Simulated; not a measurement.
# FeCo, PBE: a self-consistent calculation at fixed positions

Program: an electronic-structure code (development build), plane waves with its own PAW datasets. The cell is a known structure type with other elements put in, at an estimated volume. It was generated, and needn't be a real material.

## Input

Lengths are in Å, energies in eV and positions fractional. Keys for the starting density, mixing and convergence are left out.

```yaml
crystal:
  lattice:
    - [2.54451026, 0.0, 0.0]
    - [-1.27225513, 2.20361053, 0.0]
    - [0.0, 0.0, 4.12210662]
  atoms:
    - { symbol: Fe, position: [0.333333333, 0.666666667, 0.25], spin: 2.79, spin_axis: [0.0, 0.0, 1.0] }
    - { symbol: Co, position: [0.666666667, 0.333333333, 0.75], spin: 2.09, spin_axis: [0.86603, 0.0, -0.5] }
kpoints:
  mp_grid: { grid: [8, 8, 5], shift: [0.0, 0.0, 0.5] }
magnetization:
  noncollinear: true
  spin_orbit: false
scf:
  occupations: { method: fermi_dirac }
hamiltonian:
  pseudopotentials: { kind: paw }
  xc: pbe
basis:
  ecutwfc: 420
```

## Result

The moments were held by a constraint that the input above leaves out: spin_locking {"lock_directions": true}.

- Free energy: -9606.2890 eV per cell, -4803.1445 eV per atom (its zero depends on the PAW datasets)
- Energy extrapolated to zero smearing: -9606.2216 eV per cell
- Valence electrons: 33
- k-points at the start of the run: 30
- Spin: spinor wavefunctions
- Total spin moment of the cell: about (0.9, 0.0, 1.5) μB

Electrons near each atom are the smooth valence density's integral over a sphere (radii in Å: Fe 1.40, Co 1.39). The spheres may overlap, only waves up to 11 Å⁻¹ are summed, and the values aren't ionic charges. The spin moments are the program's own, under a smooth weight round each atom that overlaps its neighbours', so an atom can show some of a neighbour's spin and they needn't add up to the total.

| Atom | Electrons | Spin moment (x, y, z), μB |
|---|---|---|
| Fe 1 | 15.93 | 0.00, 0.00, 2.00 |
| Co 2 | 16.94 | 0.91, 0.00, -0.50 |

Long-wave Fourier components of the smooth valence density, as its integral over the cell times exp(-iG·r), in electrons:

| h k l | d, Å | Re | Im |
|---|---|---|---|
| 0 0 1 | 4.122 | 0.00 | 1.11 |
| 0 1 0 | 2.204 | -9.71 | -1.03 |
| 1 0 0 | 2.204 | -9.71 | 1.03 |
| 1 -1 0 | 2.204 | -9.71 | -1.03 |
| 0 0 2 | 2.061 | -18.4 | 0.00 |
| 0 1 1 | 1.943 | 15.0 | -0.59 |
| 0 1 -1 | 1.943 | -15.0 | 0.59 |
| 1 0 1 | 1.943 | -15.0 | -0.59 |
| 1 0 -1 | 1.943 | 15.0 | 0.59 |
| 1 -1 1 | 1.943 | 15.0 | -0.59 |
| 1 -1 -1 | 1.943 | -15.0 | 0.59 |
| 0 1 2 | 1.505 | 6.54 | 0.98 |
| 0 1 -2 | 1.505 | 6.54 | 0.98 |
| 1 0 2 | 1.505 | 6.54 | -0.98 |
